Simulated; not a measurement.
# Y3Si3Ni3, r2SCAN: a self-consistent calculation at fixed positions

Program: an electronic-structure code (development build), plane waves with its own PAW datasets. The cell is a known structure type with other elements put in, then strained and with its atoms displaced. It was generated, and needn't be a real material.

## Input

Lengths are in Å, energies in eV and positions fractional. Keys for the starting density, mixing and convergence are left out.

```yaml
crystal:
  lattice:
    - [6.512481, -0.001859, -0.007523]
    - [-3.257851, 5.64345, -0.00537]
    - [-0.0045, -0.006307, 3.909438]
  atoms:
    - { symbol: "Y", position: [0.574769, 0.985547, 0.482859] }
    - { symbol: "Y", position: [0.423046, 0.422024, 0.477768] }
    - { symbol: "Y", position: [0.994125, 0.577237, 0.487088] }
    - { symbol: Si, position: [0.239244, 0.00847, 0.984502] }
    - { symbol: Si, position: [0.76142, 0.766493, 0.998241] }
    - { symbol: Si, position: [0.00793, 0.249221, 0.981226] }
    - { symbol: Ni, position: [0.334321, 0.655899, 0.005415] }
    - { symbol: Ni, position: [0.657235, 0.327412, 0.020489] }
    - { symbol: Ni, position: [0.011258, 0.019577, 0.518637] }
kpoints:
  mp_grid: { grid: [3, 3, 5], shift: [0.5, 0.0, 0.5] }
magnetization:
  spin_polarized: false
scf:
  occupations: { method: gaussian, width: 0.0128 }
  lower_state_search: "off"
hamiltonian:
  pseudopotentials: { kind: paw }
  xc: r2scan
basis:
  ecutwfc: 500
```

## Result

- Free energy: -31038.0866 eV per cell, -3448.6763 eV per atom (its zero depends on the PAW datasets)
- Energy extrapolated to zero smearing: -31038.0865 eV per cell
- Valence electrons: 99
- k-points at the start of the run: 23
- Spin: not polarised

Electrons near each atom are the smooth valence density's integral over a sphere (radii in Å: Y 1.40, Si 1.40, Ni 1.38). The spheres may overlap, only waves up to 11 Å⁻¹ are summed, and the values aren't ionic charges.

| Atom | Electrons |
|---|---|
| Y 1 | 9.09 |
| Y 2 | 9.15 |
| Y 3 | 9.06 |
| Si 4 | 3.53 |
| Si 5 | 3.51 |
| Si 6 | 3.57 |
| Ni 7 | 18.01 |
| Ni 8 | 17.97 |
| Ni 9 | 18.09 |

Long-wave Fourier components of the smooth valence density, as its integral over the cell times exp(-iG·r), in electrons:

| h k l | d, Å | Re | Im |
|---|---|---|---|
| 0 1 0 | 5.643 | -4.10 | -2.36 |
| 1 -1 0 | 5.642 | -1.49 | 1.60 |
| 1 0 0 | 5.639 | -4.49 | -1.57 |
| 0 0 1 | 3.909 | 0.53 | -2.55 |
| 1 -2 0 | 3.258 | 34.7 | 8.82 |
| 1 1 0 | 3.256 | 33.5 | 6.50 |
| 2 -1 0 | 3.256 | 34.3 | -8.50 |
| 0 1 -1 | 3.218 | -21.7 | -2.92 |
| 1 0 -1 | 3.218 | -24.3 | -3.57 |
| 1 -1 -1 | 3.214 | -20.2 | -3.32 |
| 1 -1 1 | 3.213 | -22.5 | 2.51 |
| 0 1 1 | 3.209 | -23.5 | 3.91 |
| 1 0 1 | 3.207 | -21.8 | 4.18 |
| 0 2 0 | 2.821 | 9.69 | -3.55 |

This state isn't known to be the ground state.
